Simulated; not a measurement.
# Ca2H2I2, a composed functional: a self-consistent calculation at fixed positions

Program: an electronic-structure code (development build), plane waves with its own PAW datasets. The cell matches entry 9009167 of the Crystallography Open Database, at 1.000 times its volume per atom.

## Input

Lengths are in Å, energies in eV and positions fractional. Keys for the starting density, mixing and convergence are left out.

```yaml
crystal:
  lattice:
    - [4.070299, 0.0, 0.0]
    - [0.0, 4.070299, 0.0]
    - [0.0, 0.0, 8.93946]
  atoms:
    - { symbol: Ca, position: [0.0, 0.5, 0.16] }
    - { symbol: Ca, position: [0.5, 0.0, 0.84] }
    - { symbol: H, position: [0.0, 0.0, 0.0] }
    - { symbol: H, position: [0.5, 0.5, 0.0] }
    - { symbol: I, position: [0.0, 0.5, 0.675] }
    - { symbol: I, position: [0.5, 0.0, 0.325] }
kpoints:
  mp_grid: { grid: [5, 5, 2], shift: [0.5, 0.5, 0.5] }
magnetization:
  spin_polarized: false
scf:
  occupations: { method: gaussian, width: 0.0544 }
  lower_state_search: "off"
hamiltonian:
  pseudopotentials: { kind: paw }
  xc:
    exchange: { pbe: { weight: 1.0, kappa: 1.247, mu: 0.271 } }
    correlation: lda
basis:
  ecutwfc: 420
```

## Result

- Free energy: -19010.5710 eV per cell, -3168.4285 eV per atom (its zero depends on the PAW datasets)
- Energy extrapolated to zero smearing: -19010.5710 eV per cell
- Valence electrons: 56
- k-points at the start of the run: 6
- Spin: not polarised

Electrons near each atom are the smooth valence density's integral over a sphere (radii in Å: Ca 1.40, H 0.66, I 1.40). The spheres may overlap, only waves up to 11 Å⁻¹ are summed, and the values aren't ionic charges.

| Atom | Electrons |
|---|---|
| Ca 1 | 8.33 |
| Ca 2 | 8.33 |
| H 3 | 0.69 |
| H 4 | 0.69 |
| I 5 | 15.23 |
| I 6 | 15.23 |

Long-wave Fourier components of the smooth valence density, as its integral over the cell times exp(-iG·r), in electrons:

| h k l | d, Å | Re | Im |
|---|---|---|---|
| 0 0 1 | 8.940 | -2.68 | 0.00 |
| 0 0 2 | 4.470 | -19.7 | 0.00 |
| 0 1 1 | 3.704 | 0.00 | -10.4 |
| 0 1 -1 | 3.704 | 0.00 | 10.4 |
| 1 0 1 | 3.704 | 0.00 | 10.4 |
| 1 0 -1 | 3.704 | 0.00 | -10.4 |
| 0 1 2 | 3.010 | 0.00 | 26.7 |
| 0 1 -2 | 3.010 | 0.00 | -26.7 |
| 1 0 2 | 3.010 | 0.00 | -26.7 |
| 1 0 -2 | 3.010 | 0.00 | 26.7 |
| 0 0 3 | 2.980 | 10.5 | 0.00 |
| 1 1 0 | 2.878 | -28.7 | 0.00 |
| 1 -1 0 | 2.878 | -28.7 | 0.00 |
| 1 1 1 | 2.740 | 4.48 | 0.00 |

This state isn't known to be the ground state.
